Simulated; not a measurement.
# Mg4Ni2Si2B, r2SCAN: a self-consistent calculation at fixed positions

Program: an electronic-structure code (development build), plane waves with its own PAW datasets. The cell is a crystal's, with a point defect. It was generated, and needn't be a real material.

## Input

Lengths are in Å, energies in eV and positions fractional. Keys for the starting density, mixing and convergence are left out.

```yaml
crystal:
  lattice:
    - [2.237559, 3.659132, -0.022792]
    - [-2.173584, 3.622196, -0.000648]
    - [-0.044465, -0.027174, 8.274237]
  atoms:
    - { symbol: Mg, position: [0.302671, 0.349041, 0.568584] }
    - { symbol: Mg, position: [0.651904, 0.681907, 0.089713] }
    - { symbol: Mg, position: [0.319629, 0.351084, 0.909578] }
    - { symbol: Mg, position: [0.666524, 0.658212, 0.41537] }
    - { symbol: Ni, position: [0.323809, 0.354269, 0.240349] }
    - { symbol: Ni, position: [0.623929, 0.712469, 0.755111] }
    - { symbol: Si, position: [0.008065, 0.029643, 0.267559] }
    - { symbol: Si, position: [0.985692, 0.030109, 0.741099] }
    - { symbol: B, position: [0.818537, 0.142357, 0.457196] }
kpoints:
  mp_grid: { grid: [5, 5, 2], shift: [0.5, 0.0, 0.0] }
magnetization:
  spin_polarized: false
scf:
  occupations: { method: cold, width: 0.0286 }
  lower_state_search: "off"
hamiltonian:
  pseudopotentials: { kind: paw }
  xc: r2scan
basis:
  ecutwfc: 500
```

## Result

- Free energy: -20829.7245 eV per cell, -2314.4138 eV per atom (its zero depends on the PAW datasets)
- Energy extrapolated to zero smearing: -20829.7245 eV per cell
- Valence electrons: 87
- k-points at the start of the run: 26
- Spin: not polarised

Electrons near each atom are the smooth valence density's integral over a sphere (radii in Å: Mg 1.40, Ni 1.38, Si 1.40, B 1.15). The spheres may overlap, only waves up to 11 Å⁻¹ are summed, and the values aren't ionic charges.

| Atom | Electrons |
|---|---|
| Mg 1 | 9.21 |
| Mg 2 | 9.03 |
| Mg 3 | 9.04 |
| Mg 4 | 9.43 |
| Ni 5 | 17.79 |
| Ni 6 | 17.73 |
| Si 7 | 3.91 |
| Si 8 | 3.34 |
| B 9 | 3.11 |

Long-wave Fourier components of the smooth valence density, as its integral over the cell times exp(-iG·r), in electrons:

| h k l | d, Å | Re | Im |
|---|---|---|---|
| 0 0 1 | 8.274 | -2.37 | -1.49 |
| 0 0 2 | 4.137 | -17.1 | 1.41 |
| 1 0 0 | 3.801 | -27.4 | -2.37 |
| 0 1 0 | 3.744 | -24.6 | 1.48 |
| 1 1 0 | 3.640 | -24.5 | 0.04 |
| 1 0 -1 | 3.470 | 7.15 | 0.88 |
| 1 0 1 | 3.438 | -12.3 | -4.36 |
| 0 1 1 | 3.418 | -14.1 | 6.63 |
| 0 1 -1 | 3.404 | 12.4 | -2.72 |
| 1 1 -1 | 3.340 | -14.1 | 1.94 |
| 1 1 1 | 3.324 | 10.4 | -1.27 |
| 1 0 -2 | 2.816 | 10.0 | 1.78 |
| 0 1 2 | 2.784 | 2.56 | -3.57 |
| 1 0 2 | 2.782 | 5.78 | 2.17 |

This state isn't known to be the ground state.
